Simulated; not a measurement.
# CuI2N2, PBE0: a self-consistent calculation at fixed positions

Program: an electronic-structure code (development build), plane waves with its own PAW datasets. The cell is a known structure type with other elements put in, then strained and with its atoms displaced. It was generated, and needn't be a real material.

## Input

Lengths are in Å, energies in eV and positions fractional. Keys for the starting density, mixing and convergence are left out.

```yaml
crystal:
  lattice:
    - [-0.030651, 4.097933, 0.022717]
    - [3.955627, -0.030651, -0.055431]
    - [2.060389, 1.993519, -7.06956]
  atoms:
    - { symbol: Cu, position: [0.022418, 0.053971, 0.978256] }
    - { symbol: I, position: [0.367482, 0.352832, 0.315917] }
    - { symbol: I, position: [0.660388, 0.661366, 0.67772] }
    - { symbol: "N", position: [0.153554, 0.1236, 0.727178] }
    - { symbol: "N", position: [0.814372, 0.871396, 0.31719] }
kpoints:
  mp_grid: { grid: [3, 3, 2], shift: [0, 0, 0] }
magnetization:
  spin_polarized: false
scf:
  occupations: { method: gaussian, width: 0.1325 }
hamiltonian:
  pseudopotentials: { kind: paw }
  xc: pbe0
basis:
  ecutwfc: 420
```

## Result

The hybrid ran on the mesh above. Its free energy and density were then corrected to a 5×5×3 mesh, by adding the change that a PBE run showed between the two meshes.

- Free energy: -22413.9465 eV per cell, -4482.7893 eV per atom (its zero depends on the PAW datasets)
- Valence electrons: 63
- k-points at the start of the run: 10
- Spin: not polarised

Electrons near each atom are the smooth valence density's integral over a sphere (radii in Å: Cu 1.40, I 1.40, N 1.02). The spheres may overlap, only waves up to 11 Å⁻¹ are summed, and the values aren't ionic charges.

| Atom | Electrons |
|---|---|
| Cu 1 | 18.54 |
| I 2 | 14.81 |
| I 3 | 14.77 |
| N 4 | 4.42 |
| N 5 | 4.27 |

Long-wave Fourier components of the smooth valence density, as its integral over the cell times exp(-iG·r), in electrons:

| h k l | d, Å | Re | Im |
|---|---|---|---|
| 0 0 1 | 7.051 | 2.43 | 2.57 |
| 1 0 0 | 3.946 | 4.99 | -0.68 |
| 1 0 1 | 3.923 | 10.2 | 0.59 |
| 0 1 1 | 3.835 | 7.14 | -3.24 |
| 0 1 0 | 3.780 | 6.91 | -4.65 |
| 0 0 2 | 3.525 | -5.68 | 5.29 |
| 1 0 -1 | 3.106 | 27.8 | -7.82 |
| 1 0 2 | 3.072 | 29.1 | 2.06 |
| 0 1 2 | 3.068 | 28.7 | 0.69 |
| 0 1 -1 | 2.985 | 26.8 | -8.80 |
| 1 -1 0 | 2.867 | 39.3 | 2.48 |
| 1 1 1 | 2.824 | 38.3 | -7.01 |
| 1 -1 -1 | 2.682 | 3.98 | 0.60 |
| 1 1 2 | 2.633 | 2.60 | -1.68 |

This state isn't known to be the ground state.
